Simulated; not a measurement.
# C2, HSE06: a self-consistent calculation at fixed positions

Program: an electronic-structure code (development build), plane waves with its own PAW datasets. The cell is a known structure type with other elements put in, then strained and with its atoms displaced. It was generated, and needn't be a real material.

## Input

Lengths are in Å, energies in eV and positions fractional. Keys for the starting density, mixing and convergence are left out.

```yaml
crystal:
  lattice:
    - [2.197718, 0.040125, -0.020267]
    - [-1.06411, 1.951994, -0.019566]
    - [-0.032435, -0.054885, 3.509124]
  atoms:
    - { symbol: C, position: [0.317677, 0.651563, 0.277204] }
    - { symbol: C, position: [0.678016, 0.343378, 0.755546] }
kpoints:
  mp_grid: { grid: [6, 6, 4], shift: [0, 0, 0] }
magnetization:
  spin_polarized: false
scf:
  occupations: { method: fermi_dirac, width: 0.0238 }
hamiltonian:
  pseudopotentials: { kind: paw }
  xc: hse06
basis:
  ecutwfc: 420
```

## Result

The hybrid ran on the mesh above. Its free energy and density were then corrected to a 9×9×5 mesh, by adding the change that a PBE run showed between the two meshes.

- Free energy: -491.9821 eV per cell, -245.9910 eV per atom (its zero depends on the PAW datasets)
- Valence electrons: 8
- k-points at the start of the run: 76
- Spin: not polarised

Electrons near each atom are the smooth valence density's integral over a sphere (radii in Å: C 1.06). The spheres may overlap, only waves up to 11 Å⁻¹ are summed, and the values aren't ionic charges.

| Atom | Electrons |
|---|---|
| C 1 | 3.27 |
| C 2 | 3.27 |

Long-wave Fourier components of the smooth valence density, as its integral over the cell times exp(-iG·r), in electrons:

| h k l | d, Å | Re | Im |
|---|---|---|---|
| 0 0 1 | 3.507 | -0.31 | 0.03 |
| 0 1 0 | 1.970 | -1.13 | -0.02 |
| 1 0 0 | 1.948 | -0.82 | -0.01 |
| 1 -1 0 | 1.890 | -0.90 | 0.00 |
| 0 0 2 | 1.754 | -1.35 | 0.28 |
| 0 1 -1 | 1.740 | -1.09 | -0.13 |
| 1 0 -1 | 1.726 | 1.25 | 0.15 |
| 0 1 1 | 1.696 | 1.08 | -0.09 |
| 1 0 1 | 1.681 | -1.07 | 0.10 |
| 1 -1 -1 | 1.665 | -0.98 | -0.10 |
| 1 -1 1 | 1.663 | 1.04 | -0.11 |
| 0 1 -2 | 1.330 | 0.22 | 0.05 |
| 1 0 -2 | 1.324 | 0.14 | 0.03 |
| 0 1 2 | 1.291 | 0.14 | -0.03 |

This state isn't known to be the ground state.
